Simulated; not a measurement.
# Co4Fe2Er, a composed functional: a self-consistent calculation at fixed positions

Program: an electronic-structure code (development build), plane waves with its own PAW datasets. The cell is a known structure type with other elements put in, at an estimated volume. It was generated, and needn't be a real material.

## Input

Lengths are in Å, energies in eV and positions fractional. Keys for the starting density, mixing and convergence are left out.

```yaml
crystal:
  lattice:
    - [0.0, 0.0, 4.91485479]
    - [3.01270725, -3.01270725, 2.45742789]
    - [3.01270725, 3.01270725, -2.45742789]
  atoms:
    - { symbol: Co, position: [0.3, 0.0, 0.6] }
    - { symbol: Co, position: [0.3, 0.4, 0.0] }
    - { symbol: Co, position: [0.7, 0.0, 0.4] }
    - { symbol: Co, position: [0.7, 0.6, 0.0] }
    - { symbol: Fe, position: [0.75, 0.5, 0.5] }
    - { symbol: Fe, position: [0.25, 0.5, 0.5] }
    - { symbol: Er, position: [0.0, 0.0, 0.0] }
kpoints:
  mp_grid: { grid: [5, 4, 4], shift: [0.5, 0.5, 0.5] }
magnetization:
  spin_polarized: false
scf:
  occupations: { method: fermi_dirac, width: 0.0127 }
  lower_state_search: "off"
hamiltonian:
  pseudopotentials: { kind: paw }
  xc: { exchange: { b88: 0.64, pbe: 0.36 }, correlation: lyp }
basis:
  ecutwfc: 420
```

## Result

- Free energy: -41592.7413 eV per cell, -5941.8202 eV per atom (its zero depends on the PAW datasets)
- Energy extrapolated to zero smearing: -41592.7315 eV per cell
- Valence electrons: 122
- k-points at the start of the run: 26
- Spin: not polarised

Electrons near each atom are the smooth valence density's integral over a sphere (radii in Å: Co 1.39, Fe 1.40, Er 1.40). The spheres may overlap, only waves up to 11 Å⁻¹ are summed, and the values aren't ionic charges.

| Atom | Electrons |
|---|---|
| Co 1 | 16.97 |
| Co 2 | 16.97 |
| Co 3 | 16.97 |
| Co 4 | 16.97 |
| Fe 5 | 16.03 |
| Fe 6 | 16.03 |
| Er 7 | 20.33 |

Long-wave Fourier components of the smooth valence density, as its integral over the cell times exp(-iG·r), in electrons:

| h k l | d, Å | Re | Im |
|---|---|---|---|
| 0 0 1 | 4.261 | -3.77 | 0.00 |
| 0 1 0 | 4.261 | -3.77 | 0.00 |
| 1 0 -1 | 3.808 | -0.62 | 0.00 |
| 1 1 -1 | 3.808 | -0.62 | 0.00 |
| 1 0 0 | 3.808 | -0.62 | 0.00 |
| 1 1 0 | 3.808 | -0.62 | 0.00 |
| 0 1 1 | 3.013 | -3.41 | 0.00 |
| 0 1 -1 | 3.013 | -3.41 | 0.00 |
| 2 1 -1 | 2.457 | 37.3 | 0.00 |
| 1 0 -2 | 2.363 | 23.0 | 0.00 |
| 1 1 -2 | 2.363 | 23.0 | 0.00 |
| 1 2 -1 | 2.363 | 23.0 | 0.00 |
| 1 0 1 | 2.363 | 23.0 | 0.00 |
| 1 1 1 | 2.363 | 23.0 | 0.00 |

This state isn't known to be the ground state.
